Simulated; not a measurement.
# CeAgRb2F6, r2SCAN: a self-consistent calculation at fixed positions

Program: an electronic-structure code (development build), plane waves with its own PAW datasets. The cell is a known structure type with other elements put in, at an estimated volume. It was generated, and needn't be a real material.

## Input

Lengths are in Å, energies in eV and positions fractional. Keys for the starting density, mixing and convergence are left out.

```yaml
crystal:
  lattice:
    - [0.0, 4.62107684, 4.62107684]
    - [4.62107684, 0.0, 4.62107684]
    - [4.62107684, 4.62107684, 0.0]
  atoms:
    - { symbol: Ce, position: [0.0, 0.0, 0.0], spin: 1.0 }
    - { symbol: Ag, position: [0.5, 0.5, 0.5] }
    - { symbol: Rb, position: [0.25, 0.25, 0.25] }
    - { symbol: Rb, position: [0.75, 0.75, 0.75] }
    - { symbol: F, position: [0.752105741, 0.247894259, 0.247894259] }
    - { symbol: F, position: [0.247894259, 0.752105741, 0.752105741] }
    - { symbol: F, position: [0.247894259, 0.752105741, 0.247894259] }
    - { symbol: F, position: [0.752105741, 0.247894259, 0.752105741] }
    - { symbol: F, position: [0.247894259, 0.247894259, 0.752105741] }
    - { symbol: F, position: [0.752105741, 0.752105741, 0.247894259] }
kpoints:
  mp_grid: { grid: [4, 4, 4], shift: [0.0, 0.0, 0.0] }
magnetization:
  spin_polarized: true
scf:
  occupations: { method: fermi_dirac }
hamiltonian:
  pseudopotentials: { kind: paw }
  xc: r2scan
basis:
  ecutwfc: 500
```

## Result

- Free energy: -25621.6293 eV per cell, -2562.1629 eV per atom (its zero depends on the PAW datasets)
- Energy extrapolated to zero smearing: -25621.6281 eV per cell
- Valence electrons: 91
- k-points at the start of the run: 8
- Spin: collinear
- Total spin moment of the cell: about 1.0 μB

Electrons near each atom are the smooth valence density's integral over a sphere (radii in Å: Ce 1.40, Ag 1.40, Rb 1.40, F 0.96). The spheres may overlap, only waves up to 11 Å⁻¹ are summed, and the values aren't ionic charges. The spin moments are the program's own, from other spheres that don't overlap.

| Atom | Electrons | Spin moment, μB |
|---|---|---|
| Ce 1 | 9.42 | 0.94 |
| Ag 2 | 17.96 | 0.00 |
| Rb 3 | 7.44 | 0.00 |
| Rb 4 | 7.44 | 0.00 |
| F 5 | 6.72 | -0.01 |
| F 6 | 6.72 | -0.01 |
| F 7 | 6.72 | -0.01 |
| F 8 | 6.72 | -0.01 |
| F 9 | 6.72 | -0.01 |
| F 10 | 6.72 | -0.01 |

Long-wave Fourier components of the smooth valence density, as its integral over the cell times exp(-iG·r), in electrons:

| h k l | d, Å | Re | Im |
|---|---|---|---|
| 0 0 1 | 5.336 | -7.57 | 0.00 |
| 0 1 0 | 5.336 | -7.57 | 0.00 |
| 1 0 0 | 5.336 | -7.57 | 0.00 |
| 1 1 1 | 5.336 | -7.57 | 0.00 |
| 0 1 1 | 4.621 | 24.0 | 0.00 |
| 1 0 1 | 4.621 | 24.0 | 0.00 |
| 1 1 0 | 4.621 | 24.0 | 0.00 |
| 1 2 1 | 3.268 | 16.4 | 0.00 |
| 2 1 1 | 3.268 | 16.4 | 0.00 |
| 0 1 -1 | 3.268 | 16.4 | 0.00 |
| 1 0 -1 | 3.268 | 16.4 | 0.00 |
| 1 1 2 | 3.268 | 16.4 | 0.00 |
| 1 -1 0 | 3.268 | 16.4 | 0.00 |
| 0 1 2 | 2.787 | -8.07 | 0.00 |

This state isn't known to be the ground state. An open f shell has many self-consistent states, and a run often ends in a higher one.
